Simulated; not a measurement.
# Sn2Lu2Ag2, PBE: a self-consistent calculation at fixed positions

Program: an electronic-structure code (development build), plane waves with its own PAW datasets. The cell is a slab in vacuum. It was generated, and needn't be a real material.

## Input

Lengths are in Å, energies in eV and positions fractional. Keys for the starting density, mixing and convergence are left out.

```yaml
crystal:
  lattice:
    - [4.686801, 0.0, 0.0]
    - [0.054387, -7.467847, 0.0]
    - [0.0, 0.0, 19.75865921]
  atoms:
    - { symbol: Sn, position: [0.088208, 0.268814, 0.49840356] }
    - { symbol: Sn, position: [0.5752, 0.773754, 0.43019113] }
    - { symbol: Lu, position: [0.58351, 0.982619, 0.56814312] }
    - { symbol: Lu, position: [0.5889, 0.480369, 0.56980887] }
    - { symbol: Ag, position: [0.067902, 0.676725, 0.49705873] }
    - { symbol: Ag, position: [0.573129, 0.179597, 0.43082047] }
kpoints:
  mp_grid: { grid: [4, 3, 1], shift: [0.0, 0.0, 0.0] }
magnetization:
  spin_polarized: false
scf:
  occupations: { method: cold, width: 0.2029 }
  lower_state_search: "off"
hamiltonian:
  pseudopotentials: { kind: paw }
  xc: pbe
efield:
  axis: 3
  dipole_correction: true
  amplitude: 0.249
basis:
  ecutwfc: 420
```

## Result

- Free energy: -56691.2245 eV per cell, -9448.5374 eV per atom (its zero depends on the PAW datasets)
- Energy extrapolated to zero smearing: -56691.2122 eV per cell
- Valence electrons: 116
- k-points at the start of the run: 7
- Spin: not polarised

Electrons near each atom are the smooth valence density's integral over a sphere (radii in Å: Sn 1.40, Lu 1.40, Ag 1.40). The spheres may overlap, only waves up to 11 Å⁻¹ are summed, and the values aren't ionic charges.

| Atom | Electrons |
|---|---|
| Sn 1 | 12.25 |
| Sn 2 | 12.15 |
| Lu 3 | 22.64 |
| Lu 4 | 22.69 |
| Ag 5 | 18.06 |
| Ag 6 | 18.00 |

Long-wave Fourier components of the smooth valence density, as the integral over the cell of the density times exp(-iG·r), in electrons:

| h k l | d, Å | Re | Im |
|---|---|---|---|
| 0 0 1 | 19.759 | -107 | 6.35 |
| 0 0 2 | 9.879 | 82.6 | -11.2 |
| 0 1 0 | 7.468 | 0.12 | -0.51 |
| 0 1 1 | 6.986 | -0.39 | -3.80 |
| 0 1 -1 | 6.986 | 1.71 | 4.17 |
| 0 0 3 | 6.586 | -49.6 | 13.7 |
| 0 1 2 | 5.957 | -0.79 | 7.68 |
| 0 1 -2 | 5.957 | -4.75 | -6.12 |
| 0 0 4 | 4.940 | 16.0 | -13.4 |
| 0 1 3 | 4.940 | 3.00 | -10.3 |
| 0 1 -3 | 4.940 | 8.19 | 5.78 |
| 1 0 0 | 4.687 | -35.5 | 20.9 |
| 1 0 1 | 4.560 | 25.8 | -22.8 |
| 1 0 -1 | 4.560 | 33.8 | -12.7 |

This state isn't known to be the ground state.
